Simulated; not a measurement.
# Au4Fe4Sc2O2Cl2, PBE: a self-consistent calculation at fixed positions

Program: an electronic-structure code (development build), plane waves with its own PAW datasets. The cell is a stack of two films. It was generated, and needn't be a real material.

## Input

Lengths are in Å, energies in eV and positions fractional. Keys for the starting density, mixing and convergence are left out.

```yaml
crystal:
  lattice:
    - [3.254612, 0.062342, 0.013964]
    - [-0.062342, -3.450297, 0.074309]
    - [0.079961, -0.4255, 20.287806]
  atoms:
    - { symbol: Au, position: [0.718879, 0.457514, 0.030561] }
    - { symbol: Au, position: [0.78236, 0.464907, 0.159386] }
    - { symbol: Au, position: [0.683352, 0.404013, 0.303436] }
    - { symbol: Au, position: [0.73294, 0.463713, 0.419677] }
    - { symbol: Fe, position: [0.292449, 0.927466, 0.093692] }
    - { symbol: Fe, position: [0.157191, 0.953634, 0.218372] }
    - { symbol: Fe, position: [0.222719, 0.854246, 0.348954] }
    - { symbol: Fe, position: [0.176747, 0.955208, 0.516967] }
    - { symbol: Sc, position: [0.408057, 0.063376, 0.936814] }
    - { symbol: Sc, position: [0.840517, 0.530679, 0.803026] }
    - { symbol: O, position: [0.776119, 0.06424, 0.864923] }
    - { symbol: O, position: [0.365422, 0.53908, 0.871656] }
    - { symbol: Cl, position: [0.444167, 0.030388, 0.72319] }
    - { symbol: Cl, position: [0.947428, 0.570114, 0.60286] }
kpoints:
  mp_grid: { grid: [6, 5, 1], shift: [0.5, 0.0, 0.0] }
magnetization:
  spin_polarized: false
scf:
  occupations: { method: fermi_dirac }
  lower_state_search: "off"
hamiltonian:
  pseudopotentials: { kind: paw }
  xc: pbe
basis:
  ecutwfc: 420
```

## Result

- Free energy: -78083.8774 eV per cell, -5577.4198 eV per atom (its zero depends on the PAW datasets)
- Energy extrapolated to zero smearing: -78083.4532 eV per cell
- Valence electrons: 188
- k-points at the start of the run: 15
- Spin: not polarised

Electrons near each atom are the smooth valence density's integral over a sphere (radii in Å: Au 1.40, Fe 1.40, Sc 1.40, O 0.95, Cl 1.28). The spheres may overlap, only waves up to 11 Å⁻¹ are summed, and the values aren't ionic charges.

| Atom | Electrons |
|---|---|
| Au 1 | 18.03 |
| Au 2 | 18.08 |
| Au 3 | 18.17 |
| Au 4 | 17.98 |
| Fe 5 | 15.64 |
| Fe 6 | 15.61 |
| Fe 7 | 15.84 |
| Fe 8 | 15.04 |
| Sc 9 | 10.06 |
| Sc 10 | 9.80 |
| O 11 | 5.75 |
| O 12 | 5.70 |
| Cl 13 | 6.23 |
| Cl 14 | 6.15 |

Long-wave Fourier components of the smooth valence density, as its integral over the cell times exp(-iG·r), in electrons:

| h k l | d, Å | Re | Im |
|---|---|---|---|
| 0 0 1 | 20.273 | 12.2 | -47.6 |
| 0 0 2 | 10.137 | 0.21 | 11.4 |
| 0 0 3 | 6.758 | -8.47 | -10.4 |
| 0 0 4 | 5.068 | -10.1 | -15.3 |
| 0 0 5 | 4.055 | -3.51 | 5.48 |
| 0 1 0 | 3.446 | -6.99 | 4.36 |
| 0 1 1 | 3.422 | -0.63 | -2.97 |
| 0 0 6 | 3.379 | 9.70 | -14.8 |
| 0 1 -1 | 3.374 | -6.02 | -12.0 |
| 0 1 2 | 3.306 | 6.49 | -9.19 |
| 1 0 0 | 3.253 | -0.09 | 7.50 |
| 0 1 -2 | 3.221 | -1.76 | 8.43 |
| 1 0 1 | 3.216 | -13.5 | 4.15 |
| 1 0 -1 | 3.207 | -14.3 | 12.0 |

This state isn't known to be the ground state.
